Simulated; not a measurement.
# Co2C2Ho, r2SCAN +U: a self-consistent calculation at fixed positions

Program: an electronic-structure code (development build), plane waves with its own PAW datasets. The cell is a known structure type with other elements put in, at an estimated volume. It was generated, and needn't be a real material.

## Input

Lengths are in Å, energies in eV and positions fractional. Keys for the starting density, mixing and convergence are left out.

```yaml
crystal:
  lattice:
    - [0.0, 3.62346335, 0.0]
    - [3.62346335, 0.0, 0.0]
    - [1.81173218, 1.81173218, -4.71896018]
  atoms:
    - { symbol: Co, position: [0.75, 0.25, 0.5], spin: 3.0 }
    - { symbol: Co, position: [0.25, 0.75, 0.5], spin: -3.0 }
    - { symbol: C, position: [0.375, 0.375, 0.25], spin: 0.0 }
    - { symbol: C, position: [0.625, 0.625, 0.75], spin: 0.0 }
    - { symbol: Ho, position: [0.0, 0.0, 0.0], spin: 4.0 }
kpoints:
  mp_grid: { grid: [5, 5, 4], shift: [0.5, 0.5, 0.5] }
magnetization:
  spin_polarized: true
scf:
  occupations: { method: cold, width: 0.0197 }
hamiltonian:
  pseudopotentials: { kind: paw }
  xc: r2scan
  hubbard:
    projectors: all-electron-ortho-atomic
    sites: [{ species: Ho, l: f, u_eff: 3.59 }]
basis:
  ecutwfc: 500
```

## Result

- Free energy: -22096.9498 eV per cell, -4419.3900 eV per atom (its zero depends on the PAW datasets)
- Energy extrapolated to zero smearing: -22096.9499 eV per cell
- Valence electrons: 63
- k-points at the start of the run: 50 (the crystal's symmetry wasn't imposed)
- Spin: collinear
- Total spin moment of the cell: about 4.1 μB

Electrons near each atom are the smooth valence density's integral over a sphere (radii in Å: Co 1.39, C 1.06, Ho 1.40). The spheres may overlap, only waves up to 11 Å⁻¹ are summed, and the values aren't ionic charges. The spin moments are the program's own, from other spheres that don't overlap.

| Atom | Electrons | Spin moment, μB |
|---|---|---|
| Co 1 | 17.01 | 0.97 |
| Co 2 | 17.01 | -0.93 |
| C 3 | 3.52 | -0.02 |
| C 4 | 3.52 | -0.02 |
| Ho 5 | 18.74 | 4.05 |

Eigenvalues of the Hubbard occupation matrices (spin up; spin down):

- Ho 5 4f: 1.00 1.00 1.00 1.00 1.00 1.00 1.00; 0.01 0.01 0.01 0.01 1.00 1.00 1.00

Long-wave Fourier components of the smooth valence density, as its integral over the cell times exp(-iG·r), in electrons:

| h k l | d, Å | Re | Im |
|---|---|---|---|
| 0 0 1 | 4.719 | -12.8 | 0.00 |
| 0 1 1 | 3.383 | 10.8 | 0.00 |
| 1 0 1 | 3.383 | 10.8 | 0.00 |
| 0 1 0 | 3.383 | 10.8 | 0.00 |
| 1 0 0 | 3.383 | 10.8 | 0.00 |
| 1 -1 0 | 2.562 | -7.48 | 0.00 |
| 1 1 1 | 2.562 | -7.48 | 0.00 |
| 0 1 2 | 2.376 | 13.4 | 0.00 |
| 1 0 2 | 2.376 | 13.4 | 0.00 |
| 0 1 -1 | 2.376 | 13.4 | 0.00 |
| 1 0 -1 | 2.376 | 13.4 | 0.00 |
| 0 0 2 | 2.360 | 29.3 | 0.00 |
| 1 1 2 | 2.252 | 31.6 | 0.00 |
| 1 -1 1 | 2.252 | 31.6 | 0.00 |

This state isn't known to be the ground state. An open f shell has many self-consistent states, and a run often ends in a higher one.
